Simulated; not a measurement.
# P8Pa6, PBE: a self-consistent calculation at fixed positions

Program: an electronic-structure code (development build), plane waves with its own PAW datasets. The cell is strained, with displaced atoms. It was generated, and needn't be a real material.

## Input

Lengths are in Å, energies in eV and positions fractional. Keys for the starting density, mixing and convergence are left out.

```yaml
crystal:
  lattice:
    - [-4.354822, 4.067162, 4.201734]
    - [4.320953, -4.149806, 4.250508]
    - [4.307021, 4.102005, -4.284378]
  atoms:
    - { symbol: P, position: [0.117788, 0.106676, 0.163113] }
    - { symbol: P, position: [0.768869, 0.465749, 0.915251] }
    - { symbol: P, position: [0.533777, 0.040053, 0.375355] }
    - { symbol: P, position: [0.967613, 0.829275, 0.483211] }
    - { symbol: P, position: [0.302676, 0.485808, 0.001763] }
    - { symbol: P, position: [0.615575, 0.641567, 0.615851] }
    - { symbol: P, position: [0.038735, 0.321142, 0.514905] }
    - { symbol: P, position: [0.519422, 0.049344, 0.855216] }
    - { symbol: Pa, position: [0.22232, 0.64578, 0.354046] }
    - { symbol: Pa, position: [0.340337, 0.218071, 0.586834] }
    - { symbol: Pa, position: [0.718133, 0.905249, 0.166786] }
    - { symbol: Pa, position: [0.151319, 0.777211, 0.868968] }
    - { symbol: Pa, position: [0.67109, 0.445584, 0.296198] }
    - { symbol: Pa, position: [0.906783, 0.150742, 0.733316] }
kpoints:
  mp_grid: { grid: [3, 3, 3], shift: [0.0, 0.5, 0.0] }
magnetization:
  spin_polarized: false
scf:
  occupations: { method: fermi_dirac }
  lower_state_search: "off"
hamiltonian:
  pseudopotentials: { kind: paw }
  xc: pbe
basis:
  ecutwfc: 420
```

## Result

- Free energy: -87944.1985 eV per cell, -6281.7285 eV per atom (its zero depends on the PAW datasets)
- Energy extrapolated to zero smearing: -87943.8781 eV per cell
- Valence electrons: 118
- k-points at the start of the run: 14
- Spin: not polarised

Electrons near each atom are the smooth valence density's integral over a sphere (radii in Å: P 1.39, Pa 1.40). The spheres may overlap, only waves up to 11 Å⁻¹ are summed, and the values aren't ionic charges.

| Atom | Electrons |
|---|---|
| P 1 | 4.65 |
| P 2 | 4.58 |
| P 3 | 4.92 |
| P 4 | 5.16 |
| P 5 | 4.82 |
| P 6 | 4.61 |
| P 7 | 5.02 |
| P 8 | 4.59 |
| Pa 9 | 9.65 |
| Pa 10 | 9.99 |
| Pa 11 | 9.84 |
| Pa 12 | 9.68 |
| Pa 13 | 9.84 |
| Pa 14 | 9.91 |

Long-wave Fourier components of the smooth valence density, as the integral over the cell of the density times exp(-iG·r), in electrons:

| h k l | d, Å | Re | Im |
|---|---|---|---|
| 1 0 -1 | 6.062 | -5.76 | -4.37 |
| 0 1 0 | 6.013 | 2.93 | -0.83 |
| 1 -1 0 | 5.966 | -0.73 | 0.15 |
| 0 1 -1 | 5.932 | -6.09 | 1.82 |
| 0 0 1 | 5.897 | -8.48 | -2.16 |
| 1 0 0 | 5.815 | 2.73 | -0.91 |
| 1 -1 -1 | 4.314 | -6.31 | 3.32 |
| 1 1 -1 | 4.225 | 0.66 | -1.50 |
| 1 -1 1 | 4.084 | -2.77 | 1.63 |
| 1 -2 0 | 3.493 | 0.26 | 15.9 |
| 2 -1 -1 | 3.488 | -1.30 | 5.35 |
| 1 0 -2 | 3.484 | -6.17 | -12.9 |
| 1 1 -2 | 3.468 | -6.03 | -9.82 |
| 0 2 -1 | 3.463 | 0.85 | 20.7 |

This state isn't known to be the ground state.
